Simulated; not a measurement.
# Li2O8P2Ni2, r2SCAN: a self-consistent calculation at fixed positions

Program: an electronic-structure code (development build), plane waves with its own PAW datasets. The cell is strained, with displaced atoms. It was generated, and needn't be a real material.

## Input

Lengths are in Å, energies in eV and positions fractional. Keys for the starting density, mixing and convergence are left out.

```yaml
crystal:
  lattice:
    - [2.679432, 4.028737, 0.036275]
    - [2.711811, -4.050084, -0.003163]
    - [-0.037847, -0.029718, -6.114764]
  atoms:
    - { symbol: Li, position: [0.674015, 0.325238, 0.748009] }
    - { symbol: Li, position: [0.332039, 0.683663, 0.247993] }
    - { symbol: O, position: [0.231605, 0.758788, 0.960635] }
    - { symbol: O, position: [0.768419, 0.268699, 0.445904] }
    - { symbol: O, position: [0.764397, 0.262189, 0.053027] }
    - { symbol: O, position: [0.229388, 0.746414, 0.546927] }
    - { symbol: P, position: [0.361136, 0.64199, 0.742359] }
    - { symbol: P, position: [0.634764, 0.341501, 0.265665] }
    - { symbol: O, position: [0.694192, 0.754169, 0.756414] }
    - { symbol: O, position: [0.319368, 0.246092, 0.261834] }
    - { symbol: O, position: [0.768173, 0.70358, 0.251577] }
    - { symbol: O, position: [0.257677, 0.303816, 0.750829] }
    - { symbol: Ni, position: [0.006505, 0.001444, 0.009017], spin: 2.0 }
    - { symbol: Ni, position: [0.994645, 0.987771, 0.496074], spin: -2.0 }
kpoints:
  mp_grid: { grid: [4, 4, 3], shift: [0.0, 0.0, 0.0] }
magnetization:
  spin_polarized: true
scf:
  occupations: { method: tetrahedron }
hamiltonian:
  pseudopotentials: { kind: paw }
  xc: r2scan
basis:
  ecutwfc: 500
```

## Result

- Free energy: -18175.3357 eV per cell, -1298.2383 eV per atom (its zero depends on the PAW datasets)
- Valence electrons: 100
- k-points at the start of the run: 26
- Spin: collinear
- Total spin moment of the cell: about 0.0 μB

Electrons near each atom are the smooth valence density's integral over a sphere (radii in Å: Li 1.40, O 0.95, P 1.39, Ni 1.38). The spheres may overlap, only waves up to 11 Å⁻¹ are summed, and the values aren't ionic charges. The spin moments are the program's own, from other spheres that don't overlap.

| Atom | Electrons | Spin moment, μB |
|---|---|---|
| Li 1 | 3.52 | 0.00 |
| Li 2 | 3.50 | 0.00 |
| O 3 | 5.86 | 0.03 |
| O 4 | 6.15 | -0.02 |
| O 5 | 5.93 | 0.02 |
| O 6 | 5.99 | -0.03 |
| P 7 | 9.61 | 0.00 |
| P 8 | 10.93 | 0.00 |
| O 9 | 6.00 | 0.00 |
| O 10 | 6.10 | 0.00 |
| O 11 | 5.90 | -0.01 |
| O 12 | 5.96 | 0.00 |
| Ni 13 | 17.48 | 1.66 |
| Ni 14 | 17.46 | -1.67 |

Long-wave Fourier components of the smooth valence density, as its integral over the cell times exp(-iG·r), in electrons:

| h k l | d, Å | Re | Im |
|---|---|---|---|
| 0 0 1 | 6.114 | -0.57 | -2.06 |
| 0 1 0 | 4.501 | 21.7 | 1.06 |
| 1 0 0 | 4.468 | 23.7 | 0.11 |
| 1 -1 0 | 4.039 | 24.6 | -3.48 |
| 1 0 -1 | 3.634 | -6.30 | 0.71 |
| 0 1 -1 | 3.633 | 6.95 | 0.74 |
| 0 1 1 | 3.616 | -5.37 | -1.87 |
| 1 0 1 | 3.580 | 6.38 | -2.30 |
| 1 -1 -1 | 3.385 | 7.10 | 0.28 |
| 1 -1 1 | 3.355 | -7.42 | 0.35 |
| 0 0 2 | 3.057 | 17.1 | 0.07 |
| 1 1 0 | 2.695 | 31.9 | 1.20 |
| 1 0 -2 | 2.542 | 32.3 | 0.41 |
| 0 1 -2 | 2.535 | 28.2 | 2.15 |

This state isn't known to be the ground state.
